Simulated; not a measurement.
# Bi4MnS7, PBE with spin-orbit coupling: a self-consistent calculation at fixed positions

Program: an electronic-structure code (development build), plane waves with its own PAW datasets. The cell is strained, with displaced atoms. It was generated, and needn't be a real material.

## Input

Lengths are in Å, energies in eV and positions fractional. Keys for the starting density, mixing and convergence are left out.

```yaml
crystal:
  lattice:
    - [0.008331, 3.99082, -0.052498]
    - [6.441873, -1.981858, 0.093506]
    - [2.888458, 0.157612, -11.430482]
  atoms:
    - { symbol: Bi, position: [0.166537, 0.207121, 0.084229] }
    - { symbol: Bi, position: [0.842158, 0.779176, 0.91416] }
    - { symbol: Bi, position: [0.271071, 0.603967, 0.330916] }
    - { symbol: Bi, position: [0.639891, 0.344042, 0.652789] }
    - { symbol: Mn, position: [0.97932, 0.999091, 0.483338] }
    - { symbol: S, position: [0.934575, 0.901457, 0.306774] }
    - { symbol: S, position: [0.014136, 0.025225, 0.706057] }
    - { symbol: S, position: [0.230972, 0.481865, 0.874344] }
    - { symbol: S, position: [0.693132, 0.496495, 0.126235] }
    - { symbol: S, position: [0.38845, 0.724154, 0.555203] }
    - { symbol: S, position: [0.649928, 0.256844, 0.444449] }
    - { symbol: S, position: [0.518659, 0.021306, 0.000914] }
kpoints:
  mp_grid: { grid: [5, 3, 2], shift: [0.5, 0.5, 0.5] }
magnetization:
  noncollinear: true
  spin_orbit: true
scf:
  occupations: { method: fermi_dirac }
hamiltonian:
  pseudopotentials: { kind: paw_fr }
  xc: pbe
basis:
  ecutwfc: 420
```

## Result

- Free energy: -59967.6241 eV per cell, -4997.3020 eV per atom (its zero depends on the PAW datasets)
- Energy extrapolated to zero smearing: -59967.4809 eV per cell
- Valence electrons: 117
- k-points at the start of the run: 15
- Spin: spinor wavefunctions, with every site's spin moment under 0.01 μB

Electrons near each atom are the smooth valence density's integral over a sphere (radii in Å: Bi 1.40, Mn 1.40, S 1.32). The spheres may overlap, only waves up to 11 Å⁻¹ are summed, and the values aren't ionic charges.

| Atom | Electrons |
|---|---|
| Bi 1 | 12.84 |
| Bi 2 | 12.73 |
| Bi 3 | 12.66 |
| Bi 4 | 12.65 |
| Mn 5 | 14.23 |
| S 6 | 5.31 |
| S 7 | 5.26 |
| S 8 | 5.18 |
| S 9 | 5.27 |
| S 10 | 5.13 |
| S 11 | 5.25 |
| S 12 | 5.38 |

Long-wave Fourier components of the smooth valence density, as its integral over the cell times exp(-iG·r), in electrons:

| h k l | d, Å | Re | Im |
|---|---|---|---|
| 0 0 1 | 11.457 | -5.58 | -2.08 |
| 0 1 0 | 6.266 | 5.15 | -1.74 |
| 0 1 1 | 6.138 | -0.58 | 2.15 |
| 0 0 2 | 5.729 | 18.5 | 2.36 |
| 0 1 -1 | 5.023 | -6.76 | -1.23 |
| 0 1 2 | 4.830 | -10.6 | -1.81 |
| 0 0 3 | 3.819 | 7.91 | -1.54 |
| 0 1 -2 | 3.806 | 43.1 | -2.50 |
| 1 -1 0 | 3.804 | 22.3 | -0.15 |
| 1 0 0 | 3.799 | 11.8 | 1.05 |
| 1 0 1 | 3.715 | -14.5 | -5.54 |
| 0 1 3 | 3.666 | -33.3 | -8.35 |
| 1 -1 -1 | 3.661 | -3.19 | -2.01 |
| 1 -1 1 | 3.562 | 17.0 | -1.62 |

A later search on this cell and these settings reached a state 135 meV per atom lower, so the state above isn't the ground state.
